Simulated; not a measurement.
# S2Ge4Al4Se, PBE: a self-consistent calculation at fixed positions

Program: an electronic-structure code (development build), plane waves with its own PAW datasets. The cell is a crystal's, with a point defect. It was generated, and needn't be a real material.

## Input

Lengths are in Å, energies in eV and positions fractional. Keys for the starting density, mixing and convergence are left out.

```yaml
crystal:
  lattice:
    - [6.492104, 3.719596, 0.001211]
    - [-2.207597, 3.795048, 0.042534]
    - [-0.03495, 0.0629, 7.66766]
  atoms:
    - { symbol: S, position: [0.997272, 0.98076, 0.995263] }
    - { symbol: S, position: [0.50275, 0.511958, 0.003927] }
    - { symbol: Ge, position: [0.192467, 0.48909, 0.248946] }
    - { symbol: Ge, position: [0.678204, 0.007591, 0.258753] }
    - { symbol: Ge, position: [0.323244, 0.034254, 0.748729] }
    - { symbol: Ge, position: [0.8318, 0.528177, 0.747934] }
    - { symbol: Al, position: [0.152177, 0.502927, 0.621869] }
    - { symbol: Al, position: [0.653007, 0.993948, 0.629271] }
    - { symbol: Al, position: [0.336865, 0.991355, 0.378113] }
    - { symbol: Al, position: [0.846411, 0.495722, 0.375145] }
    - { symbol: Se, position: [0.016287, 0.024535, 0.639378] }
kpoints:
  mp_grid: { grid: [3, 4, 3], shift: [0.0, 0.5, 0.0] }
magnetization:
  spin_polarized: false
scf:
  occupations: { method: fermi_dirac }
  lower_state_search: "off"
hamiltonian:
  pseudopotentials: { kind: paw }
  xc: pbe
basis:
  ecutwfc: 420
```

## Result

- Free energy: -26597.8312 eV per cell, -2417.9847 eV per atom (its zero depends on the PAW datasets)
- Energy extrapolated to zero smearing: -26597.7131 eV per cell
- Valence electrons: 96
- k-points at the start of the run: 18
- Spin: not polarised

Electrons near each atom are the smooth valence density's integral over a sphere (radii in Å: S 1.32, Ge 1.40, Al 1.40, Se 1.40). The spheres may overlap, only waves up to 11 Å⁻¹ are summed, and the values aren't ionic charges.

| Atom | Electrons |
|---|---|
| S 1 | 4.98 |
| S 2 | 4.94 |
| Ge 3 | 12.68 |
| Ge 4 | 12.66 |
| Ge 5 | 12.82 |
| Ge 6 | 12.80 |
| Al 7 | 2.27 |
| Al 8 | 1.93 |
| Al 9 | 1.93 |
| Al 10 | 1.88 |
| Se 11 | 15.28 |

Long-wave Fourier components of the smooth valence density, as its integral over the cell times exp(-iG·r), in electrons:

| h k l | d, Å | Re | Im |
|---|---|---|---|
| 0 0 1 | 7.667 | -6.28 | 11.4 |
| 1 0 0 | 7.482 | 14.4 | -2.20 |
| 1 0 1 | 5.356 | -7.81 | 12.8 |
| 1 0 -1 | 5.354 | -9.56 | -11.8 |
| 0 1 0 | 4.390 | 12.8 | -2.87 |
| 0 1 1 | 3.841 | -7.87 | 11.4 |
| 0 0 2 | 3.833 | -38.2 | -11.5 |
| 1 -1 0 | 3.797 | 2.71 | -0.31 |
| 0 1 -1 | 3.779 | -8.95 | -7.56 |
| 1 1 0 | 3.775 | -5.56 | -0.05 |
| 2 0 0 | 3.741 | -9.17 | -0.35 |
| 1 -1 -1 | 3.425 | -36.1 | -11.8 |
| 1 0 2 | 3.412 | -3.92 | -10.7 |
| 1 0 -2 | 3.411 | 0.52 | 12.6 |

This state isn't known to be the ground state.
